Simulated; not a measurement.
# Cu2C2O6, PBE: a self-consistent calculation at fixed positions

Program: an electronic-structure code (development build), plane waves with its own PAW datasets. The cell matches entry 9000104 of the Crystallography Open Database, at 0.986 times its volume per atom.

## Input

Lengths are in Å, energies in eV and positions fractional. Keys for the starting density, mixing and convergence are left out.

```yaml
crystal:
  lattice:
    - [4.773022, 0.0, 0.0]
    - [-2.386511, 4.13356, 0.0]
    - [0.0, -2.755704, 5.135278]
  atoms:
    - { symbol: Cu, position: [0.0, 0.0, 0.0] }
    - { symbol: Cu, position: [0.5, 0.0, 0.5] }
    - { symbol: C, position: [0.25, 0.5, 0.75] }
    - { symbol: C, position: [0.75, 0.5, 0.25] }
    - { symbol: O, position: [0.5181, 0.5, 0.75] }
    - { symbol: O, position: [0.25, 0.7681, 0.75] }
    - { symbol: O, position: [0.9819, 0.2319, 0.75] }
    - { symbol: O, position: [0.4819, 0.5, 0.25] }
    - { symbol: O, position: [0.75, 0.2319, 0.25] }
    - { symbol: O, position: [0.0181, 0.7681, 0.25] }
kpoints:
  mp_grid: { grid: [5, 5, 4], shift: [0.0, 0.5, 0.5] }
magnetization:
  spin_polarized: false
scf:
  occupations: { method: fermi_dirac }
  lower_state_search: "off"
hamiltonian:
  pseudopotentials: { kind: paw }
  xc: pbe
basis:
  ecutwfc: 420
```

## Result

- Free energy: -17151.6233 eV per cell, -1715.1623 eV per atom (its zero depends on the PAW datasets)
- Energy extrapolated to zero smearing: -17151.5176 eV per cell
- Valence electrons: 82
- k-points at the start of the run: 30
- Spin: not polarised

Electrons near each atom are the smooth valence density's integral over a sphere (radii in Å: Cu 1.40, C 1.06, O 0.95). The spheres may overlap, only waves up to 11 Å⁻¹ are summed, and the values aren't ionic charges.

| Atom | Electrons |
|---|---|
| Cu 1 | 18.27 |
| Cu 2 | 18.27 |
| C 3 | 6.05 |
| C 4 | 6.05 |
| O 5 | 5.92 |
| O 6 | 5.92 |
| O 7 | 5.92 |
| O 8 | 5.92 |
| O 9 | 5.92 |
| O 10 | 5.92 |

Long-wave Fourier components of the smooth valence density, as the integral over the cell of the density times exp(-iG·r), in electrons:

| h k l | d, Å | Re | Im |
|---|---|---|---|
| 0 1 0 | 3.642 | 18.7 | 0.00 |
| 1 0 -1 | 3.642 | 18.7 | 0.00 |
| 1 -1 1 | 3.642 | 18.7 | 0.00 |
| 0 1 -2 | 2.818 | 38.3 | 0.00 |
| 1 0 1 | 2.818 | 38.3 | 0.00 |
| 1 -1 -1 | 2.818 | 38.3 | 0.00 |
| 0 0 2 | 2.568 | -0.29 | 0.00 |
| 1 1 -1 | 2.386 | 19.8 | 0.00 |
| 1 -2 1 | 2.386 | 19.8 | 0.00 |
| 2 -1 0 | 2.386 | 19.8 | 0.00 |
| 1 1 0 | 2.164 | 14.8 | 0.00 |
| 1 1 -2 | 2.164 | -14.8 | 0.00 |
| 1 -2 0 | 2.164 | -14.8 | 0.00 |
| 1 -2 2 | 2.164 | 14.8 | 0.00 |

This state isn't known to be the ground state.
